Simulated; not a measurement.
# MnI2, HSE06 with spin-orbit coupling: a self-consistent calculation at fixed positions

Program: an electronic-structure code (development build), plane waves with its own PAW datasets. The cell is strained, with displaced atoms. It was generated, and needn't be a real material.

## Input

Lengths are in Å, energies in eV and positions fractional. Keys for the starting density, mixing and convergence are left out.

```yaml
crystal:
  lattice:
    - [4.218368, 0.000675, 0.00593]
    - [-2.108599, 3.65975, -0.000513]
    - [0.009722, 0.004643, 6.904486]
  atoms:
    - { symbol: Mn, position: [0.985505, 0.990564, 0.994988], spin: 4.5, spin_axis: [0.00141, 0.00067, 1.0] }
    - { symbol: I, position: [0.33449, 0.66698, 0.243033] }
    - { symbol: I, position: [0.668805, 0.329917, 0.747149] }
kpoints:
  mp_grid: { grid: [3, 3, 2], shift: [0, 0, 0] }
magnetization:
  noncollinear: true
  spin_orbit: true
scf:
  occupations: { method: gaussian, width: 0.0413 }
hamiltonian:
  pseudopotentials: { kind: paw_fr }
  xc: hse06
basis:
  ecutwfc: 420
```

## Result

The hybrid ran on the mesh above. Its free energy and density were then corrected to a 5×5×3 mesh, by adding the change that a PBE run showed between the two meshes.

- Free energy: -18931.4166 eV per cell, -6310.4722 eV per atom (its zero depends on the PAW datasets)
- Valence electrons: 49
- k-points at the start of the run: 18
- Spin: spinor wavefunctions
- Total spin moment of the cell: about (0.0, 0.0, 5.0) μB

Electrons near each atom are the smooth valence density's integral over a sphere (radii in Å: Mn 1.40, I 1.40). The spheres may overlap, only waves up to 11 Å⁻¹ are summed, and the values aren't ionic charges. The spin moments are the program's own, under a smooth weight round each atom that overlaps its neighbours', so an atom can show some of a neighbour's spin and they needn't add up to the total.

| Atom | Electrons | Spin moment (x, y, z), μB |
|---|---|---|
| Mn 1 | 13.63 | 0.01, 0.00, 4.30 |
| I 2 | 15.12 | 0.00, 0.00, 0.05 |
| I 3 | 15.12 | 0.00, 0.00, 0.05 |

Long-wave Fourier components of the smooth valence density, as the integral over the cell of the density times exp(-iG·r), in electrons:

| h k l | d, Å | Re | Im |
|---|---|---|---|
| 0 0 1 | 6.904 | 14.0 | 0.44 |
| 0 1 0 | 3.660 | -0.23 | 0.56 |
| 1 0 0 | 3.655 | -0.43 | 1.16 |
| 1 -1 0 | 3.654 | -0.75 | 0.60 |
| 0 0 2 | 3.452 | -11.5 | -0.70 |
| 0 1 1 | 3.236 | 29.2 | 1.73 |
| 1 0 1 | 3.235 | -8.25 | 0.93 |
| 1 -1 1 | 3.232 | 29.0 | 0.87 |
| 0 1 -1 | 3.232 | -8.26 | 0.70 |
| 1 -1 -1 | 3.228 | -7.95 | 0.96 |
| 1 0 -1 | 3.226 | 29.1 | -0.12 |
| 1 0 2 | 2.514 | 17.1 | 1.83 |
| 0 1 2 | 2.513 | 17.9 | 1.75 |
| 1 -1 2 | 2.512 | 18.3 | 1.25 |

This state isn't known to be the ground state. The atoms' spin moments are those before the correction to the finer mesh.
